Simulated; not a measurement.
# Cs2Cl4Cu2, r2SCANh: a self-consistent calculation at fixed positions

Program: an electronic-structure code (development build), plane waves with its own PAW datasets. The cell is a known structure type with other elements put in, then strained and with its atoms displaced. It was generated, and needn't be a real material.

## Input

Lengths are in Å, energies in eV and positions fractional. Keys for the starting density, mixing and convergence are left out.

```yaml
crystal:
  lattice:
    - [4.272971, 0.001763, -0.00048]
    - [2.132615, -9.373075, 0.003437]
    - [0.000624, 0.002178, -5.545065]
  atoms:
    - { symbol: Cs, position: [0.591455, 0.837918, 0.751131] }
    - { symbol: Cs, position: [0.422948, 0.165963, 0.239103] }
    - { symbol: Cl, position: [0.215683, 0.559456, 0.754715] }
    - { symbol: Cl, position: [0.787393, 0.43964, 0.253078] }
    - { symbol: Cu, position: [0.794954, 0.398041, 0.748027] }
    - { symbol: Cu, position: [0.191103, 0.600795, 0.250536] }
    - { symbol: Cl, position: [0.931932, 0.140518, 0.742388] }
    - { symbol: Cl, position: [0.06834, 0.856536, 0.245207] }
kpoints:
  mp_grid: { grid: [3, 1, 2], shift: [0, 0, 0] }
magnetization:
  spin_polarized: false
scf:
  occupations: { method: cold, width: 0.0324 }
hamiltonian:
  pseudopotentials: { kind: paw }
  xc: r2scanh
basis:
  ecutwfc: 500
```

## Result

The hybrid ran on the mesh above. Its free energy and density were then corrected to a 4×2×3 mesh, by adding the change that an r2SCAN run showed between the two meshes.

- Free energy: -28977.6104 eV per cell, -3622.2013 eV per atom (its zero depends on the PAW datasets)
- Valence electrons: 84
- k-points at the start of the run: 4
- Spin: not polarised

Electrons near each atom are the smooth valence density's integral over a sphere (radii in Å: Cs 1.40, Cl 1.28, Cu 1.40). The spheres may overlap, only waves up to 11 Å⁻¹ are summed, and the values aren't ionic charges.

| Atom | Electrons |
|---|---|
| Cs 1 | 6.69 |
| Cs 2 | 6.69 |
| Cl 3 | 6.20 |
| Cl 4 | 6.21 |
| Cu 5 | 18.10 |
| Cu 6 | 18.12 |
| Cl 7 | 6.24 |
| Cl 8 | 6.24 |

Long-wave Fourier components of the smooth valence density, as its integral over the cell times exp(-iG·r), in electrons:

| h k l | d, Å | Re | Im |
|---|---|---|---|
| 0 1 0 | 9.374 | -25.4 | -0.16 |
| 0 0 1 | 5.545 | 0.15 | 0.01 |
| 0 1 -1 | 4.774 | -14.8 | -0.04 |
| 0 1 1 | 4.771 | 15.4 | 0.49 |
| 0 2 0 | 4.687 | 10.2 | 0.20 |
| 1 0 0 | 4.167 | 13.4 | 0.81 |
| 1 1 0 | 4.165 | 11.9 | 1.03 |
| 0 2 -1 | 3.581 | 22.3 | -0.31 |
| 0 2 1 | 3.578 | -22.6 | -0.02 |
| 1 -1 0 | 3.529 | -28.4 | -0.98 |
| 1 2 0 | 3.526 | -28.1 | -1.22 |
| 1 0 1 | 3.332 | -28.4 | -1.75 |
| 1 0 -1 | 3.330 | 27.6 | 0.63 |
| 1 1 1 | 3.330 | 27.7 | 1.84 |

This state isn't known to be the ground state.
